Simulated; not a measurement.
# Te2N2Sr4, a composed functional: a self-consistent calculation at fixed positions

Program: an electronic-structure code (development build), plane waves with its own PAW datasets. The cell is a known structure type with other elements put in, then strained and with its atoms displaced. It was generated, and needn't be a real material.

## Input

Lengths are in Å, energies in eV and positions fractional. Keys for the starting density, mixing and convergence are left out.

```yaml
crystal:
  lattice:
    - [3.963424, 0.039158, -0.015165]
    - [1.883533, -9.943706, 0.147882]
    - [0.020982, 0.085794, -5.574059]
  atoms:
    - { symbol: Te, position: [0.063277, 0.871879, 0.738253] }
    - { symbol: Te, position: [0.992429, 0.061912, 0.254377] }
    - { symbol: "N", position: [0.840306, 0.381676, 0.722942] }
    - { symbol: "N", position: [0.205614, 0.601186, 0.216414] }
    - { symbol: Sr, position: [0.271667, 0.547069, 0.732935] }
    - { symbol: Sr, position: [0.772309, 0.412849, 0.251531] }
    - { symbol: Sr, position: [0.450705, 0.185931, 0.734649] }
    - { symbol: Sr, position: [0.687396, 0.776847, 0.268186] }
kpoints:
  mp_grid: { grid: [5, 2, 3], shift: [0.0, 0.0, 0.0] }
magnetization:
  spin_polarized: false
scf:
  occupations: { method: fermi_dirac }
  lower_state_search: "off"
hamiltonian:
  pseudopotentials: { kind: paw }
  xc: { exchange: r2scan, correlation: pbesol }
basis:
  ecutwfc: 500
```

## Result

- Free energy: -29035.1941 eV per cell, -3629.3993 eV per atom (its zero depends on the PAW datasets)
- Energy extrapolated to zero smearing: -29035.1078 eV per cell
- Valence electrons: 82
- k-points at the start of the run: 16
- Spin: not polarised

Electrons near each atom are the smooth valence density's integral over a sphere (radii in Å: Te 1.40, N 1.02, Sr 1.40). The spheres may overlap, only waves up to 11 Å⁻¹ are summed, and the values aren't ionic charges.

| Atom | Electrons |
|---|---|
| Te 1 | 14.14 |
| Te 2 | 14.13 |
| N 3 | 4.65 |
| N 4 | 4.62 |
| Sr 5 | 8.11 |
| Sr 6 | 8.06 |
| Sr 7 | 7.99 |
| Sr 8 | 8.07 |

Long-wave Fourier components of the smooth valence density, as its integral over the cell times exp(-iG·r), in electrons:

| h k l | d, Å | Re | Im |
|---|---|---|---|
| 0 1 0 | 9.958 | 5.48 | 3.32 |
| 0 0 1 | 5.572 | -3.66 | -0.01 |
| 0 2 0 | 4.979 | 8.11 | 3.66 |
| 0 1 -1 | 4.928 | -0.18 | 2.15 |
| 0 1 1 | 4.800 | -1.48 | -1.66 |
| 1 0 0 | 3.901 | 17.7 | -0.65 |
| 1 1 0 | 3.872 | 18.7 | 3.57 |
| 0 2 -1 | 3.771 | 13.3 | 4.01 |
| 0 2 1 | 3.657 | -12.1 | -7.32 |
| 1 -1 0 | 3.432 | 5.82 | -5.14 |
| 1 2 0 | 3.374 | -0.57 | 1.56 |
| 0 3 0 | 3.319 | -10.4 | -5.93 |
| 1 0 1 | 3.216 | 13.5 | -4.92 |
| 1 1 1 | 3.181 | -14.3 | 1.25 |

This state isn't known to be the ground state.
